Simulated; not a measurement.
# Mn2, r2SCAN: a self-consistent calculation at fixed positions

Program: an electronic-structure code (development build), plane waves with its own PAW datasets. The cell is disordered. It was generated, and needn't be a real material.

## Input

Lengths are in Å, energies in eV and positions fractional. Keys for the starting density, mixing and convergence are left out.

```yaml
crystal:
  lattice:
    - [3.472093, 0.153906, -0.27959]
    - [-0.579063, 3.131233, -0.562694]
    - [-0.168909, -0.343378, 3.044658]
  atoms:
    - { symbol: Mn, position: [0.186637, 0.862024, 0.307769] }
    - { symbol: Mn, position: [0.757379, 0.37983, 0.663577] }
kpoints:
  mp_grid: { grid: [5, 6, 6], shift: [0.5, 0.0, 0.0] }
magnetization:
  spin_polarized: false
scf:
  occupations: { method: fermi_dirac }
  lower_state_search: "off"
hamiltonian:
  pseudopotentials: { kind: paw }
  xc: r2scan
basis:
  ecutwfc: 500
```

## Result

- Free energy: -7804.1723 eV per cell, -3902.0862 eV per atom (its zero depends on the PAW datasets)
- Energy extrapolated to zero smearing: -7804.0919 eV per cell
- Valence electrons: 30
- k-points at the start of the run: 92
- Spin: not polarised

Electrons near each atom are the smooth valence density's integral over a sphere (radii in Å: Mn 1.40). The spheres may overlap, only waves up to 11 Å⁻¹ are summed, and the values aren't ionic charges.

| Atom | Electrons |
|---|---|
| Mn 1 | 14.38 |
| Mn 2 | 14.38 |

Long-wave Fourier components of the smooth valence density, as its integral over the cell times exp(-iG·r), in electrons:

| h k l | d, Å | Re | Im |
|---|---|---|---|
| 1 0 0 | 3.404 | 4.88 | 0.87 |
| 0 1 0 | 3.069 | -0.84 | 0.80 |
| 0 0 1 | 2.905 | -8.89 | -0.80 |
| 0 1 -1 | 2.509 | -10.5 | 12.0 |
| 1 -1 0 | 2.496 | -10.6 | -14.4 |
| 1 0 -1 | 2.438 | 13.8 | 1.19 |
| 1 1 0 | 2.111 | 12.5 | -8.25 |
| 1 1 -1 | 2.038 | -7.94 | 6.35 |
| 1 0 1 | 2.036 | -14.2 | -3.86 |
| 1 -1 1 | 2.001 | 2.18 | 3.59 |
| 0 1 1 | 1.856 | 9.87 | -7.82 |
| 1 -1 -1 | 1.801 | 5.12 | 5.78 |
| 2 0 0 | 1.702 | -10.4 | -3.82 |
| 2 -1 0 | 1.607 | -1.94 | -3.92 |

This state isn't known to be the ground state.
